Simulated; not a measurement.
# Ge4Ca2Be4AuC2N2Se2, PBE: a self-consistent calculation at fixed positions

Program: an electronic-structure code (development build), plane waves with its own PAW datasets. The cell is a stack of two films. It was generated, and needn't be a real material.

## Input

Lengths are in Å, energies in eV and positions fractional. Keys for the starting density, mixing and convergence are left out.

```yaml
crystal:
  lattice:
    - [4.153222, -0.00496, -0.014783]
    - [-0.944457, 9.78871, 0.050189]
    - [-0.030421, 0.041269, 8.568888]
  atoms:
    - { symbol: Ge, position: [0.548794, 0.526201, 0.369637] }
    - { symbol: Ge, position: [0.052126, 0.266118, 0.12834] }
    - { symbol: Ca, position: [0.542596, 0.151111, 0.37069] }
    - { symbol: Ca, position: [0.034548, 0.640845, 0.119307] }
    - { symbol: Be, position: [0.525873, 0.78587, 0.359911] }
    - { symbol: Be, position: [0.042499, 0.001845, 0.126168] }
    - { symbol: Ge, position: [0.034956, 0.891679, 0.370753] }
    - { symbol: Ge, position: [0.519484, 0.891292, 0.120279] }
    - { symbol: Be, position: [0.037138, 0.396676, 0.362707] }
    - { symbol: Be, position: [0.546946, 0.398698, 0.124784] }
    - { symbol: Au, position: [0.15892, 0.336849, 0.686442] }
    - { symbol: C, position: [0.993724, 0.009517, 0.814067] }
    - { symbol: C, position: [0.322207, 0.672336, 0.569549] }
    - { symbol: "N", position: [0.237249, 0.546738, 0.644206] }
    - { symbol: "N", position: [0.083739, 0.128237, 0.761362] }
    - { symbol: Se, position: [0.90697, 0.840164, 0.906974] }
    - { symbol: Se, position: [0.799342, 0.404387, 0.913676] }
kpoints:
  mp_grid: { grid: [4, 2, 2], shift: [0.0, 0.0, 0.0] }
magnetization:
  spin_polarized: false
scf:
  occupations: { method: fermi_dirac }
  lower_state_search: "off"
hamiltonian:
  pseudopotentials: { kind: paw }
  xc: pbe
basis:
  ecutwfc: 420
```

## Result

- Free energy: -46534.4350 eV per cell, -2737.3197 eV per atom (its zero depends on the PAW datasets)
- Energy extrapolated to zero smearing: -46534.3446 eV per cell
- Valence electrons: 153
- k-points at the start of the run: 12
- Spin: not polarised

Electrons near each atom are the smooth valence density's integral over a sphere (radii in Å: Ge 1.40, Ca 1.40, Be 1.31, Au 1.40, C 1.06, N 1.02, Se 1.40). The spheres may overlap, only waves up to 11 Å⁻¹ are summed, and the values aren't ionic charges.

| Atom | Electrons |
|---|---|
| Ge 1 | 12.86 |
| Ge 2 | 12.96 |
| Ca 3 | 8.37 |
| Ca 4 | 8.49 |
| Be 5 | 1.88 |
| Be 6 | 1.86 |
| Ge 7 | 12.94 |
| Ge 8 | 13.07 |
| Be 9 | 1.67 |
| Be 10 | 2.03 |
| Au 11 | 17.83 |
| C 12 | 4.31 |
| C 13 | 3.72 |
| N 14 | 4.88 |
| N 15 | 5.07 |
| Se 16 | 15.29 |
| Se 17 | 15.13 |

Long-wave Fourier components of the smooth valence density, as its integral over the cell times exp(-iG·r), in electrons:

| h k l | d, Å | Re | Im |
|---|---|---|---|
| 0 1 0 | 9.787 | -8.08 | -5.15 |
| 0 0 1 | 8.568 | 15.3 | -9.74 |
| 0 1 1 | 6.478 | 21.9 | -7.84 |
| 0 1 -1 | 6.417 | -7.94 | 14.4 |
| 0 2 0 | 4.894 | -1.92 | 39.3 |
| 0 0 2 | 4.284 | -6.08 | 9.17 |
| 0 2 1 | 4.267 | -21.0 | 18.5 |
| 0 2 -1 | 4.232 | 0.09 | 25.2 |
| 1 0 0 | 4.133 | 27.6 | -2.48 |
| 1 -1 0 | 3.948 | 14.0 | 7.88 |
| 0 1 2 | 3.939 | -12.7 | 21.4 |
| 0 1 -2 | 3.911 | 10.1 | 7.25 |
| 1 0 -1 | 3.732 | 12.7 | 0.53 |
| 1 0 1 | 3.714 | 24.8 | 40.1 |

This state isn't known to be the ground state.
